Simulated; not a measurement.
# Sn2Lu2Au2Re, PBEsol with spin-orbit coupling: a self-consistent calculation at fixed positions

Program: an electronic-structure code (development build), plane waves with its own PAW datasets. The cell is a crystal's, with a point defect. It was generated, and needn't be a real material.

## Input

Lengths are in Å, energies in eV and positions fractional. Keys for the starting density, mixing and convergence are left out.

```yaml
crystal:
  lattice:
    - [-3.410787, 0.083785, 3.292452]
    - [3.492985, 0.112736, 3.37465]
    - [0.028951, 6.814413, 0.196521]
  atoms:
    - { symbol: Sn, position: [0.969951, 0.025934, 0.964636] }
    - { symbol: Sn, position: [0.512027, 0.542903, 0.486397] }
    - { symbol: Lu, position: [0.000296, 0.034389, 0.515066] }
    - { symbol: Lu, position: [0.486984, 0.506049, 0.989829] }
    - { symbol: Au, position: [0.01129, 0.544533, 0.250989] }
    - { symbol: Au, position: [0.450263, 0.930616, 0.742981] }
    - { symbol: Re, position: [0.553044, 0.026468, 0.2], spin: 2, spin_axis: [0.00425, 0.99958, 0.02883] }
kpoints:
  mp_grid: { grid: [4, 4, 3], shift: [0.5, 0.5, 0.0] }
magnetization:
  noncollinear: true
  spin_orbit: true
scf:
  occupations: { method: fermi_dirac }
hamiltonian:
  pseudopotentials: { kind: paw_fr }
  xc: pbesol
basis:
  ecutwfc: 420
```

## Result

- Free energy: -78012.1294 eV per cell, -11144.5899 eV per atom (its zero depends on the PAW datasets)
- Energy extrapolated to zero smearing: -78012.0616 eV per cell
- Valence electrons: 131
- k-points at the start of the run: 48
- Spin: spinor wavefunctions, with every site's spin moment under 0.01 μB

Electrons near each atom are the smooth valence density's integral over a sphere (radii in Å: Sn 1.40, Lu 1.40, Au 1.40, Re 1.40). The spheres may overlap, only waves up to 11 Å⁻¹ are summed, and the values aren't ionic charges.

| Atom | Electrons |
|---|---|
| Sn 1 | 12.44 |
| Sn 2 | 12.29 |
| Lu 3 | 22.89 |
| Lu 4 | 23.07 |
| Au 5 | 17.88 |
| Au 6 | 18.07 |
| Re 7 | 13.60 |

Long-wave Fourier components of the smooth valence density, as its integral over the cell times exp(-iG·r), in electrons:

| h k l | d, Å | Re | Im |
|---|---|---|---|
| 0 0 1 | 6.806 | 3.07 | -7.40 |
| 0 1 0 | 4.850 | 10.6 | 6.38 |
| 1 0 0 | 4.736 | -10.5 | -0.89 |
| 0 1 1 | 4.041 | -19.8 | 20.3 |
| 1 0 1 | 3.955 | -15.9 | -13.9 |
| 0 1 -1 | 3.864 | -14.0 | -20.1 |
| 1 0 -1 | 3.823 | -28.4 | 15.1 |
| 1 -1 0 | 3.451 | 18.9 | 11.6 |
| 0 0 2 | 3.403 | 19.9 | -2.31 |
| 1 1 0 | 3.329 | 23.8 | -5.73 |
| 1 -1 -1 | 3.087 | 1.36 | -11.5 |
| 1 -1 1 | 3.069 | -5.68 | 11.5 |
| 1 1 1 | 3.061 | 15.1 | 22.4 |
| 1 1 -1 | 2.924 | -16.4 | -4.04 |

This state isn't known to be the ground state.
